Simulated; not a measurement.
# Sr2CuO6Mo, PBE: a self-consistent calculation at fixed positions

Program: an electronic-structure code (development build), plane waves with its own PAW datasets. The cell is a known structure type with other elements put in, at an estimated volume. It was generated, and needn't be a real material.

## Input

Lengths are in Å, energies in eV and positions fractional. Keys for the starting density, mixing and convergence are left out.

```yaml
crystal:
  lattice:
    - [0.0, 5.417012, 0.0]
    - [5.417012, 0.0, 0.0]
    - [2.708506, 2.708506, -4.198459]
  atoms:
    - { symbol: Sr, position: [0.75, 0.25, 0.5] }
    - { symbol: Sr, position: [0.25, 0.75, 0.5] }
    - { symbol: Cu, position: [0.0, 0.0, 0.0] }
    - { symbol: O, position: [0.276, 0.276, 0.448] }
    - { symbol: O, position: [0.724, 0.724, 0.552] }
    - { symbol: Mo, position: [0.5, 0.5, 0.0] }
    - { symbol: O, position: [0.213, 0.289, 0.0] }
    - { symbol: O, position: [0.289, 0.787, 0.0] }
    - { symbol: O, position: [0.787, 0.711, 0.0] }
    - { symbol: O, position: [0.711, 0.213, 0.0] }
kpoints:
  mp_grid: { grid: [4, 4, 4], shift: [0.0, 0.0, 0.5] }
magnetization:
  spin_polarized: false
scf:
  occupations: { method: fermi_dirac, width: 0.0352 }
  lower_state_search: "off"
hamiltonian:
  pseudopotentials: { kind: paw }
  xc: pbe
total_charge: 1
basis:
  ecutwfc: 420
```

## Result

- Free energy: -22091.0578 eV per cell, -2209.1058 eV per atom (its zero depends on the PAW datasets)
- Energy extrapolated to zero smearing: -22091.0472 eV per cell
- Valence electrons: 88
- k-points at the start of the run: 12
- Spin: not polarised

Electrons near each atom are the smooth valence density's integral over a sphere (radii in Å: Sr 1.40, Cu 1.40, O 0.95, Mo 1.40). The spheres may overlap, only waves up to 11 Å⁻¹ are summed, and the values aren't ionic charges.

| Atom | Electrons |
|---|---|
| Sr 1 | 7.97 |
| Sr 2 | 7.97 |
| Cu 3 | 18.96 |
| O 4 | 5.68 |
| O 5 | 5.68 |
| Mo 6 | 13.73 |
| O 7 | 5.66 |
| O 8 | 5.66 |
| O 9 | 5.66 |
| O 10 | 5.66 |

Long-wave Fourier components of the smooth valence density, as its integral over the cell times exp(-iG·r), in electrons:

| h k l | d, Å | Re | Im |
|---|---|---|---|
| 0 1 0 | 4.552 | 4.40 | 0.00 |
| 0 1 1 | 4.552 | 4.40 | 0.00 |
| 1 0 0 | 4.552 | 4.40 | 0.00 |
| 1 0 1 | 4.552 | 4.40 | 0.00 |
| 0 0 1 | 4.199 | 24.1 | 0.00 |
| 1 1 1 | 3.830 | 22.0 | 0.00 |
| 1 -1 0 | 3.830 | 22.0 | 0.00 |
| 1 1 0 | 2.830 | 20.4 | 0.00 |
| 1 1 2 | 2.830 | 20.4 | 0.00 |
| 1 -1 1 | 2.830 | 20.4 | 0.00 |
| 1 -1 -1 | 2.830 | 20.4 | 0.00 |
| 0 2 1 | 2.708 | 22.2 | 0.00 |
| 2 0 1 | 2.708 | 22.2 | 0.00 |
| 0 1 2 | 2.487 | 10.6 | 0.00 |

This state isn't known to be the ground state.
